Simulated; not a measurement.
# SnIrLu2Cd2, r2SCAN: a self-consistent calculation at fixed positions

Program: an electronic-structure code (development build), plane waves with its own PAW datasets. The cell is a crystal's, with a point defect. It was generated, and needn't be a real material.

## Input

Lengths are in Å, energies in eV and positions fractional. Keys for the starting density, mixing and convergence are left out.

```yaml
crystal:
  lattice:
    - [4.679321, 0.00608, 0.021172]
    - [-2.334396, 4.041787, -0.025847]
    - [0.033034, -0.027496, 7.317754]
  atoms:
    - { symbol: Sn, position: [0.342749, 0.675747, 0.278274] }
    - { symbol: Ir, position: [0.659576, 0.294584, 0.793911] }
    - { symbol: Lu, position: [0.034682, 0.028444, 0.992887] }
    - { symbol: Lu, position: [0.030733, 0.011737, 0.508343] }
    - { symbol: Cd, position: [0.342697, 0.646287, 0.691417] }
    - { symbol: Cd, position: [0.696079, 0.334502, 0.180638] }
kpoints:
  mp_grid: { grid: [5, 5, 3], shift: [0.0, 0.0, 0.5] }
magnetization:
  spin_polarized: false
scf:
  occupations: { method: methfessel_paxton, width: 0.0447 }
  lower_state_search: "off"
hamiltonian:
  pseudopotentials: { kind: paw }
  xc: r2scan
basis:
  ecutwfc: 500
```

## Result

- Free energy: -64012.8626 eV per cell, -10668.8104 eV per atom (its zero depends on the PAW datasets)
- Energy extrapolated to zero smearing: -64012.8619 eV per cell
- Valence electrons: 121
- k-points at the start of the run: 38
- Spin: not polarised

Electrons near each atom are the smooth valence density's integral over a sphere (radii in Å: Sn 1.40, Ir 1.40, Lu 1.40, Cd 1.40). The spheres may overlap, only waves up to 11 Å⁻¹ are summed, and the values aren't ionic charges.

| Atom | Electrons |
|---|---|
| Sn 1 | 12.44 |
| Ir 2 | 15.87 |
| Lu 3 | 22.81 |
| Lu 4 | 22.76 |
| Cd 5 | 18.94 |
| Cd 6 | 18.98 |

Long-wave Fourier components of the smooth valence density, as its integral over the cell times exp(-iG·r), in electrons:

| h k l | d, Å | Re | Im |
|---|---|---|---|
| 0 0 1 | 7.317 | 3.19 | 5.37 |
| 1 0 0 | 4.055 | 12.3 | -4.21 |
| 1 -1 0 | 4.046 | 10.5 | -0.97 |
| 0 1 0 | 4.045 | 13.5 | -9.19 |
| 0 0 2 | 3.659 | -2.16 | -12.5 |
| 1 -1 1 | 3.558 | -10.3 | -9.05 |
| 1 0 1 | 3.553 | 7.66 | 11.7 |
| 0 1 -1 | 3.551 | 3.24 | -17.5 |
| 1 0 -1 | 3.541 | -7.61 | 16.3 |
| 0 1 1 | 3.529 | -3.78 | -14.8 |
| 1 -1 -1 | 3.523 | 3.57 | -15.3 |
| 1 -1 2 | 2.729 | 50.6 | -1.20 |
| 0 1 -2 | 2.724 | 46.1 | -10.7 |
| 1 0 2 | 2.722 | 47.3 | -3.35 |

This state isn't known to be the ground state.
